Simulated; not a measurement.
# YSb2Rh2, PBE: a self-consistent calculation at fixed positions

Program: an electronic-structure code (development build), plane waves with its own PAW datasets. The cell is a known structure type with other elements put in, at an estimated volume. It was generated, and needn't be a real material.

## Input

Lengths are in Å, energies in eV and positions fractional. Keys for the starting density, mixing and convergence are left out.

```yaml
crystal:
  lattice:
    - [0.0, 4.398445, 0.0]
    - [4.398445, 0.0, 0.0]
    - [2.199222, 2.199222, -5.412127]
  atoms:
    - { symbol: "Y", position: [0.0, 0.0, 0.0] }
    - { symbol: Sb, position: [0.375, 0.375, 0.25] }
    - { symbol: Sb, position: [0.625, 0.625, 0.75] }
    - { symbol: Rh, position: [0.75, 0.25, 0.5] }
    - { symbol: Rh, position: [0.25, 0.75, 0.5] }
kpoints:
  mp_grid: { grid: [5, 5, 4], shift: [0.5, 0.5, 0.0] }
magnetization:
  spin_polarized: false
scf:
  occupations: { method: fermi_dirac }
  lower_state_search: "off"
hamiltonian:
  pseudopotentials: { kind: paw }
  xc: pbe
basis:
  ecutwfc: 420
```

## Result

- Free energy: -29626.4896 eV per cell, -5925.2979 eV per atom (its zero depends on the PAW datasets)
- Energy extrapolated to zero smearing: -29626.4227 eV per cell
- Valence electrons: 75
- k-points at the start of the run: 33
- Spin: not polarised

Electrons near each atom are the smooth valence density's integral over a sphere (radii in Å: Y 1.40, Sb 1.40, Rh 1.40). The spheres may overlap, only waves up to 11 Å⁻¹ are summed, and the values aren't ionic charges.

| Atom | Electrons |
|---|---|
| Y 1 | 8.74 |
| Sb 2 | 13.42 |
| Sb 3 | 13.42 |
| Rh 4 | 16.42 |
| Rh 5 | 16.42 |

Long-wave Fourier components of the smooth valence density, as its integral over the cell times exp(-iG·r), in electrons:

| h k l | d, Å | Re | Im |
|---|---|---|---|
| 0 0 1 | 5.412 | -21.0 | 0.00 |
| 0 1 0 | 4.075 | -8.52 | 0.00 |
| 0 1 1 | 4.075 | -8.52 | 0.00 |
| 1 0 0 | 4.075 | -8.52 | 0.00 |
| 1 0 1 | 4.075 | -8.52 | 0.00 |
| 1 -1 0 | 3.110 | 1.43 | 0.00 |
| 1 1 1 | 3.110 | 1.43 | 0.00 |
| 0 1 2 | 2.790 | 16.5 | 0.00 |
| 0 1 -1 | 2.790 | 16.5 | 0.00 |
| 1 0 2 | 2.790 | 16.5 | 0.00 |
| 1 0 -1 | 2.790 | 16.5 | 0.00 |
| 0 0 2 | 2.706 | 7.79 | 0.00 |
| 1 -1 1 | 2.697 | 24.0 | 0.00 |
| 1 -1 -1 | 2.697 | 24.0 | 0.00 |

This state isn't known to be the ground state.
